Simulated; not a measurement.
# Na4S2Pb2, PBE: a self-consistent calculation at fixed positions

Program: an electronic-structure code (development build), plane waves with its own PAW datasets. The cell is a known structure type with other elements put in, at an estimated volume. It was generated, and needn't be a real material.

## Input

Lengths are in Å, energies in eV and positions fractional. Keys for the starting density, mixing and convergence are left out.

```yaml
crystal:
  lattice:
    - [5.253196, 0.0, 0.0]
    - [-2.626598, 4.549402, 0.0]
    - [0.0, 0.0, 10.456019]
  atoms:
    - { symbol: Na, position: [0.3333, 0.6667, 0.5808] }
    - { symbol: Na, position: [0.6666, 0.3333, 0.0808] }
    - { symbol: Na, position: [0.3333, 0.6667, 0.9192] }
    - { symbol: Na, position: [0.6667, 0.3334, 0.4192] }
    - { symbol: S, position: [0.0, 0.0, 0.25] }
    - { symbol: S, position: [0.0, 0.0, 0.75] }
    - { symbol: Pb, position: [0.3333, 0.6667, 0.25] }
    - { symbol: Pb, position: [0.6666, 0.3333, 0.75] }
kpoints:
  mp_grid: { grid: [4, 4, 2], shift: [0.0, 0.0, 0.5] }
magnetization:
  spin_polarized: false
scf:
  occupations: { method: fermi_dirac, width: 0.0225 }
  lower_state_search: "off"
hamiltonian:
  pseudopotentials: { kind: paw }
  xc: pbe
basis:
  ecutwfc: 420
```

## Result

- Free energy: -31564.4882 eV per cell, -3945.5610 eV per atom (its zero depends on the PAW datasets)
- Energy extrapolated to zero smearing: -31564.4874 eV per cell
- Valence electrons: 76
- k-points at the start of the run: 16
- Spin: not polarised

Electrons near each atom are the smooth valence density's integral over a sphere (radii in Å: Na 1.40, S 1.32, Pb 1.40). The spheres may overlap, only waves up to 11 Å⁻¹ are summed, and the values aren't ionic charges.

| Atom | Electrons |
|---|---|
| Na 1 | 8.19 |
| Na 2 | 8.19 |
| Na 3 | 8.19 |
| Na 4 | 8.19 |
| S 5 | 5.10 |
| S 6 | 5.10 |
| Pb 7 | 11.93 |
| Pb 8 | 11.93 |

Long-wave Fourier components of the smooth valence density, as its integral over the cell times exp(-iG·r), in electrons:

| h k l | d, Å | Re | Im |
|---|---|---|---|
| 0 0 2 | 5.228 | -14.7 | 0.00 |
| 0 1 0 | 4.549 | -16.7 | 0.00 |
| 1 0 0 | 4.549 | -16.7 | -0.01 |
| 1 -1 0 | 4.549 | -16.7 | -0.01 |
| 0 1 1 | 4.172 | 4.68 | 0.00 |
| 0 1 -1 | 4.172 | -4.67 | 0.00 |
| 1 0 1 | 4.172 | -4.67 | -0.01 |
| 1 0 -1 | 4.172 | 4.66 | 0.00 |
| 1 -1 1 | 4.172 | 4.67 | 0.00 |
| 1 -1 -1 | 4.172 | -4.67 | 0.00 |
| 0 1 2 | 3.432 | -5.40 | 0.00 |
| 0 1 -2 | 3.432 | -5.40 | 0.00 |
| 1 0 2 | 3.432 | -5.40 | 0.00 |
| 1 0 -2 | 3.432 | -5.39 | 0.00 |

This state isn't known to be the ground state.
